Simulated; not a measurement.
# Lu2Cl2O4H4, r2SCAN: a self-consistent calculation at fixed positions

Program: an electronic-structure code (development build), plane waves with its own PAW datasets. The cell is a slab in vacuum. It was generated, and needn't be a real material.

## Input

Lengths are in Å, energies in eV and positions fractional. Keys for the starting density, mixing and convergence are left out.

```yaml
crystal:
  lattice:
    - [6.190898, 0.0, 0.0]
    - [-1.626675, -6.392648, 0.0]
    - [0.0, 0.0, 14.329619]
  atoms:
    - { symbol: Lu, position: [0.283953, 0.103272, 0.062265] }
    - { symbol: Lu, position: [0.716364, 0.889315, 0.184009] }
    - { symbol: Cl, position: [0.22845, 0.414935, 0.185315] }
    - { symbol: Cl, position: [0.765884, 0.582047, 0.062834] }
    - { symbol: O, position: [0.102214, 0.904261, 0.183819] }
    - { symbol: O, position: [0.893508, 0.093081, 0.061333] }
    - { symbol: H, position: [0.127859, 0.759803, 0.184834] }
    - { symbol: H, position: [0.8679, 0.238326, 0.062624] }
    - { symbol: O, position: [0.53812, 0.156557, 0.184731] }
    - { symbol: O, position: [0.456189, 0.83645, 0.063816] }
    - { symbol: H, position: [0.642246, 0.293325, 0.18739] }
    - { symbol: H, position: [0.352305, 0.69676, 0.060962] }
kpoints:
  mp_grid: { grid: [3, 3, 1], shift: [0.5, 0.5, 0.0] }
magnetization:
  spin_polarized: false
scf:
  occupations: { method: fermi_dirac, width: 0.1223 }
  lower_state_search: "off"
hamiltonian:
  pseudopotentials: { kind: paw }
  xc: r2scan
basis:
  ecutwfc: 500
```

## Result

- Free energy: -34002.7706 eV per cell, -2833.5642 eV per atom (its zero depends on the PAW datasets)
- Energy extrapolated to zero smearing: -34002.7706 eV per cell
- Valence electrons: 92
- k-points at the start of the run: 5
- Spin: not polarised

Electrons near each atom are the smooth valence density's integral over a sphere (radii in Å: Lu 1.40, Cl 1.28, O 0.95, H 0.66). The spheres may overlap, only waves up to 11 Å⁻¹ are summed, and the values aren't ionic charges.

| Atom | Electrons |
|---|---|
| Lu 1 | 22.69 |
| Lu 2 | 22.69 |
| Cl 3 | 6.20 |
| Cl 4 | 6.21 |
| O 5 | 5.82 |
| O 6 | 5.80 |
| H 7 | 0.96 |
| H 8 | 0.95 |
| O 9 | 5.85 |
| O 10 | 5.85 |
| H 11 | 1.04 |
| H 12 | 1.00 |

Long-wave Fourier components of the smooth valence density, as its integral over the cell times exp(-iG·r), in electrons:

| h k l | d, Å | Re | Im |
|---|---|---|---|
| 0 0 1 | 14.330 | 59.8 | -58.6 |
| 0 0 2 | 7.165 | 1.24 | -61.5 |
| 0 1 0 | 6.393 | 39.5 | 0.90 |
| 1 0 0 | 6.000 | -9.61 | -0.04 |
| 0 1 1 | 5.838 | 31.3 | -29.0 |
| 0 1 -1 | 5.838 | 21.0 | 21.4 |
| 1 0 1 | 5.534 | 0.33 | -0.38 |
| 1 0 -1 | 5.534 | -13.0 | -12.7 |
| 1 -1 0 | 5.038 | 16.6 | -0.34 |
| 0 0 3 | 4.777 | -21.9 | -23.3 |
| 0 1 2 | 4.770 | 2.03 | -39.0 |
| 0 1 -2 | 4.770 | -0.11 | 15.8 |
| 1 -1 1 | 4.753 | 17.3 | -17.8 |
| 1 -1 -1 | 4.753 | 3.92 | 3.73 |

This state isn't known to be the ground state.
